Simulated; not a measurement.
# Ti2Fe2O4, PBE +U: a self-consistent calculation at fixed positions

Program: an electronic-structure code (development build), plane waves with its own PAW datasets. The cell is a known structure type with other elements put in, at an estimated volume. It was generated, and needn't be a real material.

## Input

Lengths are in Å, energies in eV and positions fractional. Keys for the starting density, mixing and convergence are left out.

```yaml
crystal:
  lattice:
    - [0.77220011, -1.36875546, -2.60229853]
    - [0.77220011, -4.51185499, 2.60229853]
    - [5.21182484, 2.94030522, 0.0]
  atoms:
    - { symbol: Ti, position: [0.0, 0.0, 0.0] }
    - { symbol: Ti, position: [0.5, 0.5, 0.0] }
    - { symbol: Fe, position: [0.0, 0.5, 0.5] }
    - { symbol: Fe, position: [0.5, 0.0, 0.5] }
    - { symbol: O, position: [0.0, 0.11111, 0.33333] }
    - { symbol: O, position: [0.5, 0.61111, 0.33333] }
    - { symbol: O, position: [0.0, 0.88889, 0.66667] }
    - { symbol: O, position: [0.5, 0.38889, 0.66667] }
kpoints:
  mp_grid: { grid: [6, 4, 3], shift: [0.0, 0.0, 0.0] }
magnetization:
  spin_polarized: true
scf:
  occupations: { method: fermi_dirac }
hamiltonian:
  pseudopotentials: { kind: paw }
  xc: pbe
  hubbard:
    projectors: all-electron-ortho-atomic
    sites:
      - { species: Fe, l: d, u_eff: 6.76 }
      - { species: Ti, l: d, u_eff: 4.3 }
basis:
  ecutwfc: 420
```

## Result

- Free energy: -16219.4711 eV per cell, -2027.4339 eV per atom (its zero depends on the PAW datasets)
- Energy extrapolated to zero smearing: -16219.4427 eV per cell
- Valence electrons: 80
- k-points at the start of the run: 38 (the crystal's symmetry wasn't imposed)
- Spin: collinear
- Total spin moment of the cell: about -7.8 μB

Electrons near each atom are the smooth valence density's integral over a sphere (radii in Å: Ti 1.40, Fe 1.40, O 0.95). The spheres may overlap, only waves up to 11 Å⁻¹ are summed, and the values aren't ionic charges. The spin moments are the program's own, from other spheres that don't overlap.

| Atom | Electrons | Spin moment, μB |
|---|---|---|
| Ti 1 | 11.24 | 0.54 |
| Ti 2 | 11.25 | -0.70 |
| Fe 3 | 16.18 | -3.33 |
| Fe 4 | 16.18 | -3.33 |
| O 5 | 5.84 | -0.06 |
| O 6 | 5.83 | 0.03 |
| O 7 | 5.84 | -0.06 |
| O 8 | 5.83 | 0.03 |

Long-wave Fourier components of the smooth valence density, as its integral over the cell times exp(-iG·r), in electrons:

| h k l | d, Å | Re | Im |
|---|---|---|---|
| 0 0 1 | 5.721 | -19.6 | 0.00 |
| 1 0 0 | 3.040 | -0.03 | 0.00 |
| 0 0 2 | 2.860 | 26.9 | 0.00 |
| 1 0 1 | 2.684 | 0.02 | 0.00 |
| 1 -1 0 | 2.602 | 4.41 | 0.00 |
| 1 1 0 | 2.602 | 4.46 | 0.00 |
| 0 2 -1 | 2.602 | 4.35 | 0.00 |
| 1 -1 1 | 2.517 | 35.7 | 0.00 |
| 1 1 -1 | 2.517 | 35.8 | 0.00 |
| 0 2 0 | 2.517 | 35.6 | 0.00 |
| 1 -1 -1 | 2.244 | 16.5 | 0.00 |
| 1 1 1 | 2.244 | 16.6 | 0.00 |
| 0 2 -2 | 2.244 | 16.5 | 0.00 |
| 1 -1 2 | 2.089 | -19.6 | 0.00 |

This state isn't known to be the ground state.
